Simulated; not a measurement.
# La2I4, a composed functional: a self-consistent calculation at fixed positions

Program: an electronic-structure code (development build), plane waves with its own PAW datasets. The cell is strained, with displaced atoms. It was generated, and needn't be a real material.

## Input

Lengths are in Å, energies in eV and positions fractional. Keys for the starting density, mixing and convergence are left out.

```yaml
crystal:
  lattice:
    - [-2.097068, 2.067319, 7.035913]
    - [3.88471, -0.047806, -0.073448]
    - [-0.095613, 7.789245, 0.107924]
  atoms:
    - { symbol: La, position: [0.005627, 0.98262, 7.5e-05] }
    - { symbol: La, position: [0.002746, 0.975037, 0.49741] }
    - { symbol: I, position: [0.717361, 0.371514, 0.324722] }
    - { symbol: I, position: [0.730693, 0.355555, 0.820433] }
    - { symbol: I, position: [0.280969, 0.645484, 0.189617] }
    - { symbol: I, position: [0.271316, 0.663105, 0.683392] }
kpoints:
  mp_grid: { grid: [3, 5, 3], shift: [0.5, 0.5, 0.5] }
magnetization:
  spin_polarized: false
scf:
  occupations: { method: fermi_dirac }
  lower_state_search: "off"
hamiltonian:
  pseudopotentials: { kind: paw }
  xc: { exchange: { rpw86: 0.1, b88: 0.9 }, correlation: pbe }
basis:
  ecutwfc: 420
```

## Result

- Free energy: -42715.5302 eV per cell, -7119.2550 eV per atom (its zero depends on the PAW datasets)
- Energy extrapolated to zero smearing: -42715.4852 eV per cell
- Valence electrons: 90
- k-points at the start of the run: 23
- Spin: not polarised

Electrons near each atom are the smooth valence density's integral over a sphere (radii in Å: La 1.40, I 1.40). The spheres may overlap, only waves up to 11 Å⁻¹ are summed, and the values aren't ionic charges.

| Atom | Electrons |
|---|---|
| La 1 | 8.22 |
| La 2 | 8.23 |
| I 3 | 15.14 |
| I 4 | 15.15 |
| I 5 | 15.15 |
| I 6 | 15.15 |

Long-wave Fourier components of the smooth valence density, as its integral over the cell times exp(-iG·r), in electrons:

| h k l | d, Å | Re | Im |
|---|---|---|---|
| 0 0 1 | 7.446 | -0.93 | -0.20 |
| 1 0 0 | 6.967 | 7.69 | -0.46 |
| 1 0 1 | 6.048 | -0.11 | 1.94 |
| 1 0 -1 | 4.475 | 0.69 | -1.44 |
| 1 -1 0 | 3.776 | -21.8 | -3.60 |
| 1 0 2 | 3.776 | -19.6 | 1.62 |
| 0 0 2 | 3.723 | -20.4 | 1.98 |
| 0 1 0 | 3.704 | -18.4 | 3.09 |
| 2 0 1 | 3.584 | 0.23 | 0.09 |
| 1 -1 1 | 3.500 | 0.60 | -1.53 |
| 2 0 0 | 3.483 | -32.8 | -0.50 |
| 0 1 1 | 3.407 | 0.67 | 0.69 |
| 1 -1 -1 | 3.249 | 0.00 | 3.74 |
| 0 1 -1 | 3.233 | 0.14 | -2.49 |

This state isn't known to be the ground state.
